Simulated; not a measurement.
# Dy2In6, PBE: a self-consistent calculation at fixed positions

Program: an electronic-structure code (development build), plane waves with its own PAW datasets. The cell is a known structure type with other elements put in, then strained and with its atoms displaced. It was generated, and needn't be a real material.

## Input

Lengths are in Å, energies in eV and positions fractional. Keys for the starting density, mixing and convergence are left out.

```yaml
crystal:
  lattice:
    - [4.415694, 0.093439, 0.092652]
    - [1.968355, -10.996891, 0.358455]
    - [-0.089833, 0.118073, -4.182565]
  atoms:
    - { symbol: Dy, position: [0.402445, 0.163896, 0.735306] }
    - { symbol: Dy, position: [0.60805, 0.830247, 0.24719] }
    - { symbol: In, position: [0.027177, 0.929815, 0.770176] }
    - { symbol: In, position: [0.948389, 0.075482, 0.253149] }
    - { symbol: In, position: [0.789281, 0.389807, 0.759012] }
    - { symbol: In, position: [0.196473, 0.611352, 0.254117] }
    - { symbol: In, position: [0.712566, 0.611308, 0.752972] }
    - { symbol: In, position: [0.272197, 0.400521, 0.266066] }
kpoints:
  mp_grid: { grid: [4, 2, 4], shift: [0.5, 0.5, 0.5] }
magnetization:
  spin_polarized: false
scf:
  occupations: { method: fermi_dirac }
  lower_state_search: "off"
hamiltonian:
  pseudopotentials: { kind: paw }
  xc: pbe
basis:
  ecutwfc: 420
```

## Result

- Free energy: -54789.4309 eV per cell, -6848.6789 eV per atom (its zero depends on the PAW datasets)
- Energy extrapolated to zero smearing: -54788.5993 eV per cell
- Valence electrons: 118
- k-points at the start of the run: 16
- Spin: not polarised

Electrons near each atom are the smooth valence density's integral over a sphere (radii in Å: Dy 1.40, In 1.40). The spheres may overlap, only waves up to 11 Å⁻¹ are summed, and the values aren't ionic charges.

| Atom | Electrons |
|---|---|
| Dy 1 | 17.87 |
| Dy 2 | 17.88 |
| In 3 | 11.69 |
| In 4 | 11.70 |
| In 5 | 11.63 |
| In 6 | 11.72 |
| In 7 | 11.67 |
| In 8 | 11.71 |

Long-wave Fourier components of the smooth valence density, as its integral over the cell times exp(-iG·r), in electrons:

| h k l | d, Å | Re | Im |
|---|---|---|---|
| 0 1 0 | 11.022 | 2.85 | 0.78 |
| 0 2 0 | 5.511 | 5.20 | -1.49 |
| 1 0 0 | 4.361 | -3.93 | 2.38 |
| 1 1 0 | 4.287 | -10.7 | 1.78 |
| 0 0 1 | 4.175 | -0.61 | -0.11 |
| 0 1 -1 | 3.981 | -17.4 | 1.31 |
| 1 -1 0 | 3.858 | 15.9 | 1.55 |
| 0 1 1 | 3.831 | 18.5 | 3.00 |
| 1 2 0 | 3.708 | 10.8 | -0.44 |
| 0 3 0 | 3.674 | -9.37 | -2.66 |
| 0 2 -1 | 3.424 | -9.27 | 1.79 |
| 0 2 1 | 3.239 | 10.8 | 2.17 |
| 1 -2 0 | 3.190 | 30.5 | -2.13 |
| 1 1 -1 | 3.075 | -12.6 | -2.33 |

This state isn't known to be the ground state.
